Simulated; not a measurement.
# O4TbClBi2, r2SCAN: a self-consistent calculation at fixed positions

Program: an electronic-structure code (development build), plane waves with its own PAW datasets. The cell is a known structure type with other elements put in, at an estimated volume. It was generated, and needn't be a real material.

## Input

Lengths are in Å, energies in eV and positions fractional. Keys for the starting density, mixing and convergence are left out.

```yaml
crystal:
  lattice:
    - [3.852613, 0.0, 0.0]
    - [0.0, 3.852613, 0.0]
    - [0.0, 0.0, 8.892647]
  atoms:
    - { symbol: O, position: [0.5, 0.0, 0.846] }
    - { symbol: O, position: [0.0, 0.5, 0.846] }
    - { symbol: O, position: [0.5, 0.0, 0.154] }
    - { symbol: O, position: [0.0, 0.5, 0.154] }
    - { symbol: Tb, position: [0.0, 0.0, 0.0] }
    - { symbol: Cl, position: [0.0, 0.0, 0.5] }
    - { symbol: Bi, position: [0.5, 0.5, 0.7193] }
    - { symbol: Bi, position: [0.5, 0.5, 0.2807] }
kpoints:
  mp_grid: { grid: [5, 5, 2], shift: [0.0, 0.0, 0.0] }
magnetization:
  spin_polarized: false
scf:
  occupations: { method: fermi_dirac }
  lower_state_search: standard
hamiltonian:
  pseudopotentials: { kind: paw }
  xc: r2scan
basis:
  ecutwfc: 500
```

## Result

- Free energy: -38138.2327 eV per cell, -4767.2791 eV per atom (its zero depends on the PAW datasets)
- Energy extrapolated to zero smearing: -38138.2324 eV per cell
- Valence electrons: 80
- k-points at the start of the run: 26 (the crystal's symmetry wasn't imposed)
- Spin: not polarised

Electrons near each atom are the smooth valence density's integral over a sphere (radii in Å: O 0.95, Tb 1.40, Cl 1.28, Bi 1.40). The spheres may overlap, only waves up to 11 Å⁻¹ are summed, and the values aren't ionic charges.

| Atom | Electrons |
|---|---|
| O 1 | 5.74 |
| O 2 | 5.74 |
| O 3 | 5.74 |
| O 4 | 5.74 |
| Tb 5 | 16.85 |
| Cl 6 | 6.22 |
| Bi 7 | 12.71 |
| Bi 8 | 12.71 |

Long-wave Fourier components of the smooth valence density, as its integral over the cell times exp(-iG·r), in electrons:

| h k l | d, Å | Re | Im |
|---|---|---|---|
| 0 0 1 | 8.893 | 19.2 | 0.00 |
| 0 0 2 | 4.446 | -7.62 | 0.00 |
| 0 1 0 | 3.853 | -1.05 | 0.00 |
| 1 0 0 | 3.853 | -1.05 | 0.00 |
| 0 1 1 | 3.535 | 12.3 | 0.00 |
| 0 1 -1 | 3.535 | 12.3 | 0.00 |
| 1 0 1 | 3.535 | 12.3 | 0.00 |
| 1 0 -1 | 3.535 | 12.3 | 0.00 |
| 0 0 3 | 2.964 | -1.02 | 0.00 |
| 0 1 2 | 2.912 | 28.7 | 0.00 |
| 0 1 -2 | 2.912 | 28.7 | 0.00 |
| 1 0 2 | 2.912 | 28.7 | 0.00 |
| 1 0 -2 | 2.912 | 28.7 | 0.00 |
| 1 1 0 | 2.724 | 10.8 | 0.00 |

This state isn't known to be the ground state.
